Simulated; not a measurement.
# RhV2O6, a composed functional: a self-consistent calculation at fixed positions

Program: an electronic-structure code (development build), plane waves with its own PAW datasets. The cell is a known structure type with other elements put in, at an estimated volume. It was generated, and needn't be a real material.

## Input

Lengths are in Å, energies in eV and positions fractional. Keys for the starting density, mixing and convergence are left out.

```yaml
crystal:
  lattice:
    - [0.0, 3.583931, 0.0]
    - [4.728174, -1.791966, 0.0]
    - [2.4865, 0.0, -6.296225]
  atoms:
    - { symbol: Rh, position: [0.0, 0.0, 0.0] }
    - { symbol: V, position: [0.8148, 0.6126, 0.6554] }
    - { symbol: V, position: [0.2022, 0.3874, 0.3446] }
    - { symbol: O, position: [0.673, 0.308, 0.89] }
    - { symbol: O, position: [0.365, 0.692, 0.11] }
    - { symbol: O, position: [0.978, 0.93, 0.723] }
    - { symbol: O, position: [0.048, 0.07, 0.277] }
    - { symbol: O, position: [0.708, 0.384, 0.436] }
    - { symbol: O, position: [0.324, 0.616, 0.564] }
kpoints:
  mp_grid: { grid: [5, 4, 3], shift: [0.0, 0.0, 0.0] }
magnetization:
  spin_polarized: false
scf:
  occupations: { method: fermi_dirac }
  lower_state_search: "off"
hamiltonian:
  pseudopotentials: { kind: paw }
  xc: { exchange: r2scan, correlation: pbesol }
basis:
  ecutwfc: 500
```

## Result

- Free energy: -15686.9001 eV per cell, -1742.9889 eV per atom (its zero depends on the PAW datasets)
- Energy extrapolated to zero smearing: -15686.8314 eV per cell
- Valence electrons: 79
- k-points at the start of the run: 31
- Spin: not polarised

Electrons near each atom are the smooth valence density's integral over a sphere (radii in Å: Rh 1.40, V 1.40, O 0.95). The spheres may overlap, only waves up to 11 Å⁻¹ are summed, and the values aren't ionic charges.

| Atom | Electrons |
|---|---|
| Rh 1 | 16.03 |
| V 2 | 13.85 |
| V 3 | 13.85 |
| O 4 | 5.70 |
| O 5 | 5.70 |
| O 6 | 5.73 |
| O 7 | 5.73 |
| O 8 | 5.77 |
| O 9 | 5.77 |

Long-wave Fourier components of the smooth valence density, as its integral over the cell times exp(-iG·r), in electrons:

| h k l | d, Å | Re | Im |
|---|---|---|---|
| 0 0 1 | 6.296 | -1.33 | 0.00 |
| 0 1 1 | 4.454 | 12.9 | 0.00 |
| 0 1 0 | 4.398 | -4.02 | 0.00 |
| 1 0 0 | 3.319 | 17.8 | -0.08 |
| 1 -1 0 | 3.319 | 17.8 | -0.08 |
| 0 1 2 | 3.170 | 26.8 | 0.00 |
| 0 0 2 | 3.148 | 4.06 | 0.00 |
| 1 0 1 | 3.120 | -11.0 | 1.55 |
| 1 -1 -1 | 3.120 | -11.0 | 1.55 |
| 0 1 -1 | 3.109 | 30.0 | 0.00 |
| 1 0 -1 | 2.781 | 19.9 | -0.59 |
| 1 -1 1 | 2.781 | 19.9 | -0.59 |
| 1 0 2 | 2.461 | -1.38 | 1.55 |
| 1 -1 -2 | 2.461 | -1.38 | 1.55 |

This state isn't known to be the ground state.
